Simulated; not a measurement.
# I2Bi2Cd2Se4, a composed functional: a self-consistent calculation at fixed positions

Program: an electronic-structure code (development build), plane waves with its own PAW datasets. The cell is a crystal's, with a point defect. It was generated, and needn't be a real material.

## Input

Lengths are in Å, energies in eV and positions fractional. Keys for the starting density, mixing and convergence are left out.

```yaml
crystal:
  lattice:
    - [0.043577, 4.231303, -0.011297]
    - [6.987568, -2.044656, 0.078747]
    - [0.051587, 0.029093, -10.225691]
  atoms:
    - { symbol: I, position: [0.276976, 0.542857, 0.312428] }
    - { symbol: Bi, position: [0.704927, 0.421704, 0.685383] }
    - { symbol: Cd, position: [0.001234, 0.990549, 0.495583] }
    - { symbol: Cd, position: [0.019743, 0.028353, 0.987826] }
    - { symbol: Bi, position: [0.356626, 0.730155, 0.929732] }
    - { symbol: I, position: [0.632517, 0.278625, 0.065873] }
    - { symbol: Se, position: [0.963085, 0.839499, 0.258535] }
    - { symbol: Se, position: [0.078011, 0.159936, 0.739248] }
    - { symbol: Se, position: [0.338014, 0.721664, 0.552921] }
    - { symbol: Se, position: [0.581022, 0.278841, 0.436899] }
kpoints:
  mp_grid: { grid: [5, 3, 2], shift: [0.5, 0.0, 0.5] }
magnetization:
  spin_polarized: false
scf:
  occupations: { method: cold, width: 0.2194 }
  lower_state_search: "off"
hamiltonian:
  pseudopotentials: { kind: paw }
  xc: { exchange: rpw86, correlation: pbe }
basis:
  ecutwfc: 420
```

## Result

- Free energy: -78708.7816 eV per cell, -7870.8782 eV per atom (its zero depends on the PAW datasets)
- Energy extrapolated to zero smearing: -78708.7845 eV per cell
- Valence electrons: 168
- k-points at the start of the run: 15
- Spin: not polarised

Electrons near each atom are the smooth valence density's integral over a sphere (radii in Å: I 1.40, Bi 1.40, Cd 1.40, Se 1.40). The spheres may overlap, only waves up to 11 Å⁻¹ are summed, and the values aren't ionic charges.

| Atom | Electrons |
|---|---|
| I 1 | 14.93 |
| Bi 2 | 12.66 |
| Cd 3 | 18.67 |
| Cd 4 | 18.73 |
| Bi 5 | 12.70 |
| I 6 | 15.08 |
| Se 7 | 14.84 |
| Se 8 | 14.99 |
| Se 9 | 14.87 |
| Se 10 | 14.90 |

Long-wave Fourier components of the smooth valence density, as its integral over the cell times exp(-iG·r), in electrons:

| h k l | d, Å | Re | Im |
|---|---|---|---|
| 0 0 1 | 10.226 | -14.9 | -2.52 |
| 0 1 0 | 7.008 | 16.5 | -6.21 |
| 0 1 -1 | 5.796 | -2.84 | -9.96 |
| 0 1 1 | 5.766 | 21.5 | -1.21 |
| 0 0 2 | 5.113 | 26.1 | 4.55 |
| 0 1 -2 | 4.141 | 35.0 | -3.32 |
| 0 1 2 | 4.120 | 18.3 | -0.21 |
| 1 0 0 | 4.073 | 17.6 | -11.0 |
| 1 -1 0 | 4.027 | 20.0 | -6.66 |
| 1 0 1 | 3.789 | 5.61 | 6.69 |
| 1 0 -1 | 3.779 | 1.40 | 3.21 |
| 1 -1 1 | 3.756 | -9.72 | 2.16 |
| 1 -1 -1 | 3.738 | 8.84 | 1.07 |
| 0 2 0 | 3.504 | -8.84 | 0.20 |

This state isn't known to be the ground state.
